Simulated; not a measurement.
# Ru2F4, revPBE0: a self-consistent calculation at fixed positions

Program: an electronic-structure code (development build), plane waves with its own PAW datasets. The cell is a known structure type with other elements put in, at an estimated volume. It was generated, and needn't be a real material.

## Input

Lengths are in Å, energies in eV and positions fractional. Keys for the starting density, mixing and convergence are left out.

```yaml
crystal:
  lattice:
    - [3.31245327, 0.0, 0.0]
    - [0.0, 4.57376877, 0.0]
    - [0.53911162, 0.0, 4.59561111]
  atoms:
    - { symbol: Ru, position: [0.0, 0.0, 0.0], spin: 2.0 }
    - { symbol: Ru, position: [0.5, 0.5, 0.5], spin: 2.0 }
    - { symbol: F, position: [0.9607, 0.2968, 0.2951], spin: 0.0 }
    - { symbol: F, position: [0.5393, 0.7968, 0.2049], spin: 0.0 }
    - { symbol: F, position: [0.0393, 0.7032, 0.7049], spin: 0.0 }
    - { symbol: F, position: [0.4607, 0.2032, 0.7951], spin: 0.0 }
kpoints:
  mp_grid: { grid: [6, 4, 4], shift: [0, 0, 0] }
magnetization:
  spin_polarized: true
scf:
  occupations: { method: fermi_dirac }
hamiltonian:
  pseudopotentials: { kind: paw }
  xc: revpbe0
basis:
  ecutwfc: 420
```

## Result

- Free energy: -14999.9535 eV per cell, -2499.9923 eV per atom (its zero depends on the PAW datasets)
- Energy extrapolated to zero smearing: -14999.9535 eV per cell
- Valence electrons: 60
- k-points at the start of the run: 42
- Spin: collinear, with every site's spin moment under 0.01 μB

Electrons near each atom are the smooth valence density's integral over a sphere (radii in Å: Ru 1.40, F 0.96). The spheres may overlap, only waves up to 11 Å⁻¹ are summed, and the values aren't ionic charges.

| Atom | Electrons |
|---|---|
| Ru 1 | 15.61 |
| Ru 2 | 15.61 |
| F 3 | 6.88 |
| F 4 | 6.88 |
| F 5 | 6.88 |
| F 6 | 6.88 |

Long-wave Fourier components of the smooth valence density, as its integral over the cell times exp(-iG·r), in electrons:

| h k l | d, Å | Re | Im |
|---|---|---|---|
| 0 1 1 | 3.242 | 22.3 | 0.00 |
| 0 1 -1 | 3.242 | 22.3 | 0.00 |
| 1 0 1 | 2.836 | 17.7 | 0.00 |
| 1 1 0 | 2.671 | 11.6 | 0.00 |
| 1 -1 0 | 2.671 | 11.6 | 0.00 |
| 1 0 -1 | 2.539 | 6.39 | 0.00 |
| 1 1 1 | 2.410 | -18.1 | 0.00 |
| 1 -1 1 | 2.410 | 18.1 | 0.00 |
| 0 0 2 | 2.298 | -0.86 | 0.00 |
| 0 2 0 | 2.287 | -0.70 | 0.00 |
| 1 1 -1 | 2.220 | 14.5 | 0.00 |
| 1 -1 -1 | 2.220 | -14.5 | 0.00 |
| 0 1 2 | 2.053 | 8.42 | 0.00 |
| 0 1 -2 | 2.053 | -8.42 | 0.00 |

This state isn't known to be the ground state.
